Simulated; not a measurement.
# MoGe2, r2SCAN: a self-consistent calculation at fixed positions

Program: an electronic-structure code (development build), plane waves with its own PAW datasets. The cell is a known structure type with other elements put in, at an estimated volume. It was generated, and needn't be a real material.

## Input

Lengths are in Å, energies in eV and positions fractional. Keys for the starting density, mixing and convergence are left out.

```yaml
crystal:
  lattice:
    - [0.0, 3.30217086, 0.0]
    - [3.30217086, 0.0, 0.0]
    - [1.65108493, 1.65108493, -4.05599419]
  atoms:
    - { symbol: Mo, position: [0.0, 0.0, 0.0] }
    - { symbol: Ge, position: [0.333, 0.333, 0.334] }
    - { symbol: Ge, position: [0.667, 0.667, 0.666] }
kpoints:
  mp_grid: { grid: [6, 6, 5], shift: [0.0, 0.0, 0.0] }
magnetization:
  spin_polarized: false
scf:
  occupations: { method: methfessel_paxton, width: 0.0177 }
  lower_state_search: "off"
hamiltonian:
  pseudopotentials: { kind: paw }
  xc: r2scan
basis:
  ecutwfc: 500
```

## Result

- Free energy: -13573.6638 eV per cell, -4524.5546 eV per atom (its zero depends on the PAW datasets)
- Energy extrapolated to zero smearing: -13573.6638 eV per cell
- Valence electrons: 42
- k-points at the start of the run: 55
- Spin: not polarised

Electrons near each atom are the smooth valence density's integral over a sphere (radii in Å: Mo 1.40, Ge 1.40). The spheres may overlap, only waves up to 11 Å⁻¹ are summed, and the values aren't ionic charges.

| Atom | Electrons |
|---|---|
| Mo 1 | 12.80 |
| Ge 2 | 13.33 |
| Ge 3 | 13.33 |

Long-wave Fourier components of the smooth valence density, as its integral over the cell times exp(-iG·r), in electrons:

| h k l | d, Å | Re | Im |
|---|---|---|---|
| 0 0 1 | 4.056 | -1.30 | 0.00 |
| 0 1 0 | 3.058 | -1.84 | 0.00 |
| 1 0 0 | 3.058 | -1.84 | 0.00 |
| 0 1 1 | 3.058 | -1.84 | 0.00 |
| 1 0 1 | 3.058 | -1.84 | 0.00 |
| 1 -1 0 | 2.335 | 22.0 | 0.00 |
| 1 1 1 | 2.335 | 22.0 | 0.00 |
| 0 1 2 | 2.092 | 19.7 | 0.00 |
| 1 0 2 | 2.092 | 19.7 | 0.00 |
| 0 1 -1 | 2.092 | 19.7 | 0.00 |
| 1 0 -1 | 2.092 | 19.7 | 0.00 |
| 0 0 2 | 2.028 | -2.98 | 0.00 |
| 1 1 0 | 2.024 | -3.03 | 0.00 |
| 1 1 2 | 2.024 | -3.03 | 0.00 |

This state isn't known to be the ground state.
